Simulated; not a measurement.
# Mg3Ge2, r2SCAN: a self-consistent calculation at fixed positions

Program: an electronic-structure code (development build), plane waves with its own PAW datasets. The cell is a known structure type with other elements put in, at an estimated volume. It was generated, and needn't be a real material.

## Input

Lengths are in Å, energies in eV and positions fractional. Keys for the starting density, mixing and convergence are left out.

```yaml
crystal:
  lattice:
    - [2.077215, 3.59784, 0.0]
    - [-2.077215, 3.59784, 0.0]
    - [0.0, 0.0, 6.564858]
  atoms:
    - { symbol: Mg, position: [0.0, 0.0, 0.0] }
    - { symbol: Ge, position: [0.3333, 0.3333, 0.235] }
    - { symbol: Ge, position: [0.6666, 0.6667, 0.765] }
    - { symbol: Mg, position: [0.3333, 0.3333, 0.635] }
    - { symbol: Mg, position: [0.6666, 0.6667, 0.365] }
kpoints:
  mp_grid: { grid: [5, 5, 3], shift: [0.0, 0.0, 0.0] }
magnetization:
  spin_polarized: false
scf:
  occupations: { method: fermi_dirac, width: 0.0169 }
  lower_state_search: "off"
hamiltonian:
  pseudopotentials: { kind: paw }
  xc: r2scan
basis:
  ecutwfc: 500
```

## Result

- Free energy: -14384.9323 eV per cell, -2876.9865 eV per atom (its zero depends on the PAW datasets)
- Energy extrapolated to zero smearing: -14384.9288 eV per cell
- Valence electrons: 58
- k-points at the start of the run: 24
- Spin: not polarised

Electrons near each atom are the smooth valence density's integral over a sphere (radii in Å: Mg 1.40, Ge 1.40). The spheres may overlap, only waves up to 11 Å⁻¹ are summed, and the values aren't ionic charges.

| Atom | Electrons |
|---|---|
| Mg 1 | 8.81 |
| Ge 2 | 13.10 |
| Ge 3 | 13.10 |
| Mg 4 | 9.21 |
| Mg 5 | 9.21 |

Long-wave Fourier components of the smooth valence density, as its integral over the cell times exp(-iG·r), in electrons:

| h k l | d, Å | Re | Im |
|---|---|---|---|
| 0 0 1 | 6.565 | -0.54 | 0.00 |
| 0 1 0 | 3.598 | -10.7 | 0.00 |
| 1 0 0 | 3.598 | -10.7 | -0.01 |
| 1 1 0 | 3.598 | -10.7 | -0.01 |
| 0 0 2 | 3.282 | -14.6 | 0.00 |
| 0 1 1 | 3.155 | 3.21 | 0.00 |
| 0 1 -1 | 3.155 | 18.9 | 0.00 |
| 1 0 1 | 3.155 | 3.21 | 0.00 |
| 1 0 -1 | 3.155 | 18.9 | 0.00 |
| 1 1 1 | 3.155 | 18.9 | 0.00 |
| 1 1 -1 | 3.155 | 3.21 | 0.00 |
| 0 1 2 | 2.425 | 1.74 | 0.00 |
| 0 1 -2 | 2.425 | 29.1 | 0.00 |
| 1 0 2 | 2.425 | 1.75 | 0.00 |

This state isn't known to be the ground state.
